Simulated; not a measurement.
# Pd3Tl3Y3, a composed functional: a self-consistent calculation at fixed positions

Program: an electronic-structure code (development build), plane waves with its own PAW datasets. The cell is disordered. It was generated, and needn't be a real material.

## Input

Lengths are in Å, energies in eV and positions fractional. Keys for the starting density, mixing and convergence are left out.

```yaml
crystal:
  lattice:
    - [6.520579, -0.170714, -0.660261]
    - [-0.242063, 5.74836, 0.733515]
    - [-1.712891, 0.420109, 5.962373]
  atoms:
    - { symbol: Pd, position: [0.903011, 0.00899, 0.936957] }
    - { symbol: Tl, position: [0.782026, 0.890977, 0.313761] }
    - { symbol: Tl, position: [0.359702, 0.568136, 0.162629] }
    - { symbol: Tl, position: [0.700471, 0.585999, 0.007706] }
    - { symbol: Pd, position: [0.05205, 0.326582, 0.311981] }
    - { symbol: Pd, position: [0.360948, 0.57762, 0.595646] }
    - { symbol: "Y", position: [0.966783, 0.50528, 0.729811] }
    - { symbol: "Y", position: [0.493863, 0.080974, 0.512888] }
    - { symbol: "Y", position: [0.370622, 0.132296, 0.954418] }
kpoints:
  mp_grid: { grid: [3, 3, 3], shift: [0.5, 0.0, 0.0] }
magnetization:
  spin_polarized: false
scf:
  occupations: { method: fermi_dirac, width: 0.0188 }
  lower_state_search: "off"
hamiltonian:
  pseudopotentials: { kind: paw }
  xc: { exchange: r2scan, correlation: pbesol }
basis:
  ecutwfc: 500
```

## Result

- Free energy: -67001.3453 eV per cell, -7444.5939 eV per atom (its zero depends on the PAW datasets)
- Energy extrapolated to zero smearing: -67001.3404 eV per cell
- Valence electrons: 126
- k-points at the start of the run: 14
- Spin: not polarised

Electrons near each atom are the smooth valence density's integral over a sphere (radii in Å: Pd 1.40, Tl 1.40, Y 1.40). The spheres may overlap, only waves up to 11 Å⁻¹ are summed, and the values aren't ionic charges.

| Atom | Electrons |
|---|---|
| Pd 1 | 17.31 |
| Tl 2 | 11.52 |
| Tl 3 | 11.56 |
| Tl 4 | 11.57 |
| Pd 5 | 17.30 |
| Pd 6 | 17.38 |
| Y 7 | 8.83 |
| Y 8 | 8.87 |
| Y 9 | 8.91 |

Long-wave Fourier components of the smooth valence density, as its integral over the cell times exp(-iG·r), in electrons:

| h k l | d, Å | Re | Im |
|---|---|---|---|
| 1 0 0 | 6.085 | 3.85 | -0.57 |
| 0 1 0 | 5.683 | -11.4 | -1.09 |
| 0 0 1 | 5.673 | 6.22 | -7.51 |
| 1 0 -1 | 5.202 | 7.03 | 20.7 |
| 0 1 1 | 4.444 | 5.61 | 1.55 |
| 1 -1 -1 | 4.220 | 3.17 | -7.50 |
| 1 -1 0 | 4.166 | 16.0 | 33.2 |
| 1 1 0 | 4.140 | -3.32 | 8.43 |
| 0 1 -1 | 3.690 | 15.0 | 0.72 |
| 1 0 1 | 3.553 | 8.81 | 9.26 |
| 1 1 -1 | 3.543 | 11.5 | -14.9 |
| 2 0 -1 | 3.213 | 4.80 | 2.00 |
| 1 1 1 | 3.176 | 3.33 | 3.90 |
| 2 0 0 | 3.042 | 7.71 | 28.8 |

This state isn't known to be the ground state.
